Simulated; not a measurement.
# Pr2Ge3Hg6, r2SCAN: a self-consistent calculation at fixed positions

Program: an electronic-structure code (development build), plane waves with its own PAW datasets. The cell is a known structure type with other elements put in, at an estimated volume. It was generated, and needn't be a real material.

## Input

Lengths are in Å, energies in eV and positions fractional. Keys for the starting density, mixing and convergence are left out.

```yaml
crystal:
  lattice:
    - [8.439553, 0.0, 0.0]
    - [-4.219777, 7.308869, 0.0]
    - [0.0, 0.0, 4.518854]
  atoms:
    - { symbol: Pr, position: [0.3333, 0.6667, 0.0] }
    - { symbol: Pr, position: [0.6667, 0.3333, 0.0] }
    - { symbol: Ge, position: [0.381, 0.0, 0.5] }
    - { symbol: Ge, position: [0.619, 0.619, 0.5] }
    - { symbol: Ge, position: [0.0, 0.381, 0.5] }
    - { symbol: Hg, position: [0.7096, 0.0, 0.5] }
    - { symbol: Hg, position: [0.2904, 0.2904, 0.5] }
    - { symbol: Hg, position: [0.0, 0.7096, 0.5] }
    - { symbol: Hg, position: [0.1888, 0.0, 0.0] }
    - { symbol: Hg, position: [0.8112, 0.8112, 0.0] }
    - { symbol: Hg, position: [0.0, 0.1888, 0.0] }
kpoints:
  mp_grid: { grid: [3, 3, 4], shift: [0.0, 0.0, 0.0] }
magnetization:
  spin_polarized: false
scf:
  occupations: { method: gaussian, width: 0.0267 }
  lower_state_search: standard
hamiltonian:
  pseudopotentials: { kind: paw }
  xc: r2scan
basis:
  ecutwfc: 500
```

## Result

- Free energy: -109771.3039 eV per cell, -9979.2094 eV per atom (its zero depends on the PAW datasets)
- Energy extrapolated to zero smearing: -109771.2899 eV per cell
- Valence electrons: 188
- k-points at the start of the run: 19 (the crystal's symmetry wasn't imposed)
- Spin: not polarised

Electrons near each atom are the smooth valence density's integral over a sphere (radii in Å: Pr 1.40, Ge 1.40, Hg 1.40). The spheres may overlap, only waves up to 11 Å⁻¹ are summed, and the values aren't ionic charges.

| Atom | Electrons |
|---|---|
| Pr 1 | 10.26 |
| Pr 2 | 10.26 |
| Ge 3 | 12.84 |
| Ge 4 | 12.84 |
| Ge 5 | 12.84 |
| Hg 6 | 18.59 |
| Hg 7 | 18.59 |
| Hg 8 | 18.59 |
| Hg 9 | 18.69 |
| Hg 10 | 18.69 |
| Hg 11 | 18.69 |

Long-wave Fourier components of the smooth valence density, as its integral over the cell times exp(-iG·r), in electrons:

| h k l | d, Å | Re | Im |
|---|---|---|---|
| 0 1 0 | 7.309 | 24.2 | 0.00 |
| 1 -1 0 | 7.309 | 24.2 | 0.00 |
| 1 0 0 | 7.309 | 24.2 | 0.00 |
| 0 0 1 | 4.519 | -18.0 | 0.00 |
| 1 -2 0 | 4.220 | -20.6 | -7.17 |
| 1 1 0 | 4.220 | -20.6 | -7.17 |
| 2 -1 0 | 4.220 | -20.6 | 7.17 |
| 0 1 1 | 3.844 | 16.4 | 0.00 |
| 0 1 -1 | 3.844 | 16.4 | 0.00 |
| 1 -1 1 | 3.844 | 16.4 | 0.00 |
| 1 -1 -1 | 3.844 | 16.4 | 0.00 |
| 1 0 1 | 3.844 | 16.4 | 0.00 |
| 1 0 -1 | 3.844 | 16.4 | 0.00 |
| 0 2 0 | 3.654 | -11.7 | 0.00 |

This state isn't known to be the ground state.
